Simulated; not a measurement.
# Si3O6, r2SCAN: a self-consistent calculation at fixed positions

Program: an electronic-structure code (development build), plane waves with its own PAW datasets. The cell matches entry 9005026 of the Crystallography Open Database, at 1.042 times its volume per atom.

## Input

Lengths are in Å, energies in eV and positions fractional. Keys for the starting density, mixing and convergence are left out.

```yaml
crystal:
  lattice:
    - [5.06574226, 0.0, 0.0]
    - [-2.53287113, 4.38706581, 0.0]
    - [0.0, 0.0, 5.53290005]
  atoms:
    - { symbol: Si, position: [0.5, 0.0, 0.0] }
    - { symbol: Si, position: [0.5, 0.5, 0.33333] }
    - { symbol: Si, position: [0.0, 0.5, 0.66667] }
    - { symbol: O, position: [0.4157, 0.20785, 0.16667] }
    - { symbol: O, position: [0.20785, 0.4157, 0.5] }
    - { symbol: O, position: [0.79215, 0.20785, 0.83334] }
    - { symbol: O, position: [0.5843, 0.79215, 0.16667] }
    - { symbol: O, position: [0.79215, 0.5843, 0.5] }
    - { symbol: O, position: [0.20785, 0.79215, 0.83334] }
kpoints:
  mp_grid: { grid: [4, 4, 3], shift: [0.0, 0.0, 0.0] }
magnetization:
  spin_polarized: false
scf:
  occupations: { method: fermi_dirac }
  lower_state_search: "off"
hamiltonian:
  pseudopotentials: { kind: paw }
  xc: r2scan
basis:
  ecutwfc: 500
```

## Result

- Free energy: -5340.1963 eV per cell, -593.3551 eV per atom (its zero depends on the PAW datasets)
- Energy extrapolated to zero smearing: -5340.1963 eV per cell
- Valence electrons: 48
- k-points at the start of the run: 8
- Spin: not polarised

Electrons near each atom are the smooth valence density's integral over a sphere (radii in Å: Si 1.40, O 0.95). The spheres may overlap, only waves up to 11 Å⁻¹ are summed, and the values aren't ionic charges.

| Atom | Electrons |
|---|---|
| Si 1 | 7.42 |
| Si 2 | 7.42 |
| Si 3 | 7.42 |
| O 4 | 6.03 |
| O 5 | 6.03 |
| O 6 | 6.03 |
| O 7 | 6.03 |
| O 8 | 6.03 |
| O 9 | 6.03 |

Long-wave Fourier components of the smooth valence density, as its integral over the cell times exp(-iG·r), in electrons:

| h k l | d, Å | Re | Im |
|---|---|---|---|
| 0 1 0 | 4.387 | -5.41 | 0.00 |
| 1 0 0 | 4.387 | -5.41 | 0.00 |
| 1 -1 0 | 4.387 | -5.41 | 0.00 |
| 1 0 1 | 3.438 | -6.73 | 11.7 |
| 1 0 -1 | 3.438 | -6.73 | -11.7 |
| 1 -1 1 | 3.438 | -6.73 | -11.7 |
| 1 -1 -1 | 3.438 | -6.73 | 11.7 |
| 0 1 1 | 3.438 | 13.5 | 0.00 |
| 0 1 -1 | 3.438 | 13.5 | 0.00 |
| 1 1 0 | 2.533 | -3.74 | 0.00 |
| 1 -2 0 | 2.533 | -3.74 | 0.00 |
| 2 -1 0 | 2.533 | -3.74 | 0.00 |
| 0 1 2 | 2.340 | -7.90 | 0.00 |
| 0 1 -2 | 2.340 | -7.90 | 0.00 |

This state isn't known to be the ground state.
